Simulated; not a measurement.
# Ag2Sn2Sr2, PBE: a self-consistent calculation at fixed positions

Program: an electronic-structure code (development build), plane waves with its own PAW datasets. The cell is a known structure type with other elements put in, at an estimated volume. It was generated, and needn't be a real material.

## Input

Lengths are in Å, energies in eV and positions fractional. Keys for the starting density, mixing and convergence are left out.

```yaml
crystal:
  lattice:
    - [4.746527, 0.0, 0.0]
    - [0.0, 4.746527, 0.0]
    - [0.0, 0.0, 7.888634]
  atoms:
    - { symbol: Ag, position: [0.0, 0.0, 0.0] }
    - { symbol: Ag, position: [0.5, 0.5, 0.0] }
    - { symbol: Sn, position: [0.0, 0.5, 0.667] }
    - { symbol: Sn, position: [0.5, 0.0, 0.333] }
    - { symbol: Sr, position: [0.0, 0.5, 0.206] }
    - { symbol: Sr, position: [0.5, 0.0, 0.794] }
kpoints:
  mp_grid: { grid: [4, 4, 3], shift: [0.5, 0.5, 0.0] }
magnetization:
  spin_polarized: false
scf:
  occupations: { method: gaussian, width: 0.0894 }
  lower_state_search: "off"
hamiltonian:
  pseudopotentials: { kind: paw }
  xc: pbe
basis:
  ecutwfc: 420
```

## Result

- Free energy: -34317.3130 eV per cell, -5719.5522 eV per atom (its zero depends on the PAW datasets)
- Energy extrapolated to zero smearing: -34317.3021 eV per cell
- Valence electrons: 86
- k-points at the start of the run: 6
- Spin: not polarised

Electrons near each atom are the smooth valence density's integral over a sphere (radii in Å: Ag 1.40, Sn 1.40, Sr 1.40). The spheres may overlap, only waves up to 11 Å⁻¹ are summed, and the values aren't ionic charges.

| Atom | Electrons |
|---|---|
| Ag 1 | 18.11 |
| Ag 2 | 18.11 |
| Sn 3 | 12.07 |
| Sn 4 | 12.07 |
| Sr 5 | 8.15 |
| Sr 6 | 8.15 |

Long-wave Fourier components of the smooth valence density, as its integral over the cell times exp(-iG·r), in electrons:

| h k l | d, Å | Re | Im |
|---|---|---|---|
| 0 0 1 | 7.889 | 27.6 | 0.00 |
| 0 1 1 | 4.067 | 0.00 | -5.62 |
| 0 1 -1 | 4.067 | 0.00 | 5.62 |
| 1 0 1 | 4.067 | 0.00 | 5.62 |
| 1 0 -1 | 4.067 | 0.00 | -5.62 |
| 0 0 2 | 3.944 | 9.41 | 0.00 |
| 1 1 0 | 3.356 | -0.83 | 0.00 |
| 1 -1 0 | 3.356 | -0.83 | 0.00 |
| 1 1 1 | 3.088 | 31.4 | 0.00 |
| 1 1 -1 | 3.088 | 31.4 | 0.00 |
| 1 -1 1 | 3.088 | 31.4 | 0.00 |
| 1 -1 -1 | 3.088 | 31.4 | 0.00 |
| 0 1 2 | 3.034 | 0.00 | 19.1 |
| 0 1 -2 | 3.034 | 0.00 | -19.1 |

This state isn't known to be the ground state.
